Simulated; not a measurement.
# H2Ge2Sr2Ga2, r2SCAN: a self-consistent calculation at fixed positions

Program: an electronic-structure code (development build), plane waves with its own PAW datasets. The cell is strained, with displaced atoms. It was generated, and needn't be a real material.

## Input

Lengths are in Å, energies in eV and positions fractional. Keys for the starting density, mixing and convergence are left out.

```yaml
crystal:
  lattice:
    - [6.498198, 3.652771, -0.061364]
    - [-2.172806, 3.664445, 0.0579]
    - [-0.070442, 0.038307, 5.033596]
  atoms:
    - { symbol: H, position: [0.353485, 0.970549, 0.954225] }
    - { symbol: H, position: [0.826344, 0.503779, 0.920727] }
    - { symbol: Ge, position: [0.166855, 0.523727, 0.471571] }
    - { symbol: Ge, position: [0.654339, 0.028008, 0.411732] }
    - { symbol: Sr, position: [0.977394, 0.981213, 0.991784] }
    - { symbol: Sr, position: [0.486456, 0.511512, 0.026093] }
    - { symbol: Ga, position: [0.358835, 0.021631, 0.531213] }
    - { symbol: Ga, position: [0.820273, 0.414034, 0.545216] }
kpoints:
  mp_grid: { grid: [3, 4, 4], shift: [0.0, 0.5, 0.5] }
magnetization:
  spin_polarized: false
scf:
  occupations: { method: cold, width: 0.0311 }
  lower_state_search: "off"
hamiltonian:
  pseudopotentials: { kind: paw }
  xc: r2scan
basis:
  ecutwfc: 500
```

## Result

- Free energy: -23331.5164 eV per cell, -2916.4395 eV per atom (its zero depends on the PAW datasets)
- Energy extrapolated to zero smearing: -23331.5164 eV per cell
- Valence electrons: 76
- k-points at the start of the run: 24
- Spin: not polarised

Electrons near each atom are the smooth valence density's integral over a sphere (radii in Å: H 0.66, Ge 1.40, Sr 1.40, Ga 1.40). The spheres may overlap, only waves up to 11 Å⁻¹ are summed, and the values aren't ionic charges.

| Atom | Electrons |
|---|---|
| H 1 | 0.64 |
| H 2 | 0.66 |
| Ge 3 | 12.96 |
| Ge 4 | 13.31 |
| Sr 5 | 8.03 |
| Sr 6 | 8.05 |
| Ga 7 | 12.13 |
| Ga 8 | 12.21 |

Long-wave Fourier components of the smooth valence density, as the integral over the cell of the density times exp(-iG·r), in electrons:

| h k l | d, Å | Re | Im |
|---|---|---|---|
| 1 0 0 | 7.452 | -3.54 | 1.53 |
| 0 0 1 | 5.032 | -27.9 | -3.36 |
| 0 1 0 | 4.258 | 1.30 | -5.79 |
| 1 0 -1 | 4.202 | 0.10 | -2.83 |
| 1 0 1 | 4.139 | 3.75 | 4.67 |
| 1 -1 0 | 3.734 | -17.7 | 1.84 |
| 2 0 0 | 3.726 | -7.45 | 2.11 |
| 1 1 0 | 3.661 | -4.47 | 3.25 |
| 0 1 1 | 3.294 | 0.96 | 4.13 |
| 0 1 -1 | 3.208 | -0.88 | 10.0 |
| 1 -1 -1 | 3.045 | 23.6 | -2.03 |
| 2 0 -1 | 3.018 | 34.1 | 3.87 |
| 1 1 1 | 2.982 | 31.2 | -0.75 |
| 2 0 1 | 2.972 | 12.9 | 3.79 |

This state isn't known to be the ground state.
